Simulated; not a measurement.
# CI2H2, a composed functional: a self-consistent calculation at fixed positions

Program: an electronic-structure code (development build), plane waves with its own PAW datasets. The system is an isolated atom, molecule or cluster in a periodic box.

## Input

Lengths are in Å, energies in eV and positions fractional. Keys for the starting density, mixing and convergence are left out.

```yaml
crystal:
  lattice:
    - [10.150758, 0.0, 0.0]
    - [0.0, 10.909124, 0.0]
    - [0.0, 0.0, 9.835345]
  atoms:
    - { symbol: C, position: [0.451247301, 0.48312065, 0.483517146], spin: 0.3333 }
    - { symbol: I, position: [0.613113053, 0.366688238, 0.415735432], spin: 0.3333 }
    - { symbol: H, position: [0.409010157, 0.521344098, 0.397204602] }
    - { symbol: H, position: [0.386886947, 0.434167137, 0.541475873] }
    - { symbol: I, position: [0.536605876, 0.633311762, 0.602795398], spin: 0.3333 }
kpoints:
  mp_grid: { grid: [1, 1, 1], shift: [0, 0, 0] }
magnetization:
  spin_polarized: true
scf:
  occupations: { method: fermi_dirac }
hamiltonian:
  pseudopotentials: { kind: paw }
  xc:
    exchange: hjs_pbesol
    correlation: pbesol
    exx: { coeff: 0.268, omega: 0.186 }
basis:
  ecutwfc: 420
total_charge: -1
```

## Result

- Free energy: -15201.1060 eV per cell, -3040.2212 eV per atom (its zero depends on the PAW datasets)
- Valence electrons: 41
- k-points at the start of the run: 1
- Spin: collinear
- Total spin moment of the cell: about 1.0 μB

Electrons near each atom are the smooth valence density's integral over a sphere (radii in Å: C 1.06, I 1.40, H 0.66). The spheres may overlap, only waves up to 11 Å⁻¹ are summed, and the values aren't ionic charges. The spin moments are the program's own, from other spheres that don't overlap.

| Atom | Electrons | Spin moment, μB |
|---|---|---|
| C 1 | 4.27 | 0.08 |
| I 2 | 15.16 | 0.05 |
| H 3 | 0.94 | 0.00 |
| H 4 | 0.97 | 0.00 |
| I 5 | 15.16 | 0.05 |

Long-wave Fourier components of the smooth valence density, as its integral over the cell times exp(-iG·r), in electrons:

| h k l | d, Å | Re | Im |
|---|---|---|---|
| 0 1 0 | 10.909 | -27.7 | -0.65 |
| 1 0 0 | 10.151 | -33.6 | 12.2 |
| 0 0 1 | 9.835 | -32.6 | 0.88 |
| 1 1 0 | 7.431 | 27.6 | -9.05 |
| 1 -1 0 | 7.431 | 18.2 | -5.10 |
| 0 1 1 | 7.305 | 9.56 | 1.05 |
| 0 1 -1 | 7.305 | 35.2 | 1.69 |
| 1 0 1 | 7.064 | 29.5 | -12.0 |
| 1 0 -1 | 7.064 | 24.1 | -6.95 |
| 1 1 1 | 5.929 | -13.4 | 2.50 |
| 1 1 -1 | 5.929 | -31.4 | 10.0 |
| 1 -1 1 | 5.929 | -26.8 | 11.2 |
| 1 -1 -1 | 5.929 | -2.29 | -1.98 |
| 0 2 0 | 5.455 | 1.58 | 1.09 |

This state isn't known to be the ground state.
